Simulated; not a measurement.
# Cl4Se4, r2SCAN: a self-consistent calculation at fixed positions

Program: an electronic-structure code (development build), plane waves with its own PAW datasets. The cell is a known structure type with other elements put in, at an estimated volume. It was generated, and needn't be a real material.

## Input

Lengths are in Å, energies in eV and positions fractional. Keys for the starting density, mixing and convergence are left out.

```yaml
crystal:
  lattice:
    - [-13.462556, 0.0, 0.0]
    - [0.0, -3.387095, 2.617165]
    - [0.0, 3.387095, 2.617165]
  atoms:
    - { symbol: Cl, position: [0.83814, 0.94333, 0.05667] }
    - { symbol: Cl, position: [0.16186, 0.05667, 0.94333] }
    - { symbol: Cl, position: [0.66186, 0.44333, 0.55667] }
    - { symbol: Cl, position: [0.33814, 0.55667, 0.44333] }
    - { symbol: Se, position: [0.9532, 0.1903, 0.4087] }
    - { symbol: Se, position: [0.0468, 0.4087, 0.1903] }
    - { symbol: Se, position: [0.5468, 0.6903, 0.9087] }
    - { symbol: Se, position: [0.4532, 0.9087, 0.6903] }
kpoints:
  mp_grid: { grid: [2, 4, 4], shift: [0.0, 0.5, 0.5] }
magnetization:
  spin_polarized: false
scf:
  occupations: { method: fermi_dirac }
  lower_state_search: "off"
hamiltonian:
  pseudopotentials: { kind: paw }
  xc: r2scan
basis:
  ecutwfc: 500
```

## Result

- Free energy: -26246.6620 eV per cell, -3280.8328 eV per atom (its zero depends on the PAW datasets)
- Energy extrapolated to zero smearing: -26246.6620 eV per cell
- Valence electrons: 92
- k-points at the start of the run: 12
- Spin: not polarised

Electrons near each atom are the smooth valence density's integral over a sphere (radii in Å: Cl 1.28, Se 1.40). The spheres may overlap, only waves up to 11 Å⁻¹ are summed, and the values aren't ionic charges.

| Atom | Electrons |
|---|---|
| Cl 1 | 6.19 |
| Cl 2 | 6.19 |
| Cl 3 | 6.19 |
| Cl 4 | 6.19 |
| Se 5 | 15.54 |
| Se 6 | 15.54 |
| Se 7 | 15.54 |
| Se 8 | 15.54 |

Long-wave Fourier components of the smooth valence density, as the integral over the cell of the density times exp(-iG·r), in electrons:

| h k l | d, Å | Re | Im |
|---|---|---|---|
| 2 0 0 | 6.731 | 37.3 | 0.00 |
| 1 0 1 | 3.959 | -2.13 | -35.1 |
| 1 0 -1 | 3.959 | -2.13 | 35.1 |
| 1 1 0 | 3.959 | -2.13 | -35.1 |
| 1 -1 0 | 3.959 | -2.13 | 35.1 |
| 2 0 1 | 3.528 | 0.16 | -15.6 |
| 2 0 -1 | 3.528 | -0.16 | -15.6 |
| 2 1 0 | 3.528 | -0.16 | 15.6 |
| 2 -1 0 | 3.528 | 0.16 | 15.6 |
| 0 1 -1 | 3.387 | 21.3 | 0.00 |
| 4 0 0 | 3.366 | 8.19 | 0.00 |
| 1 1 -1 | 3.285 | -21.4 | 0.00 |
| 1 -1 1 | 3.285 | 21.4 | 0.00 |
| 3 0 1 | 3.044 | -19.8 | -20.5 |

This state isn't known to be the ground state.
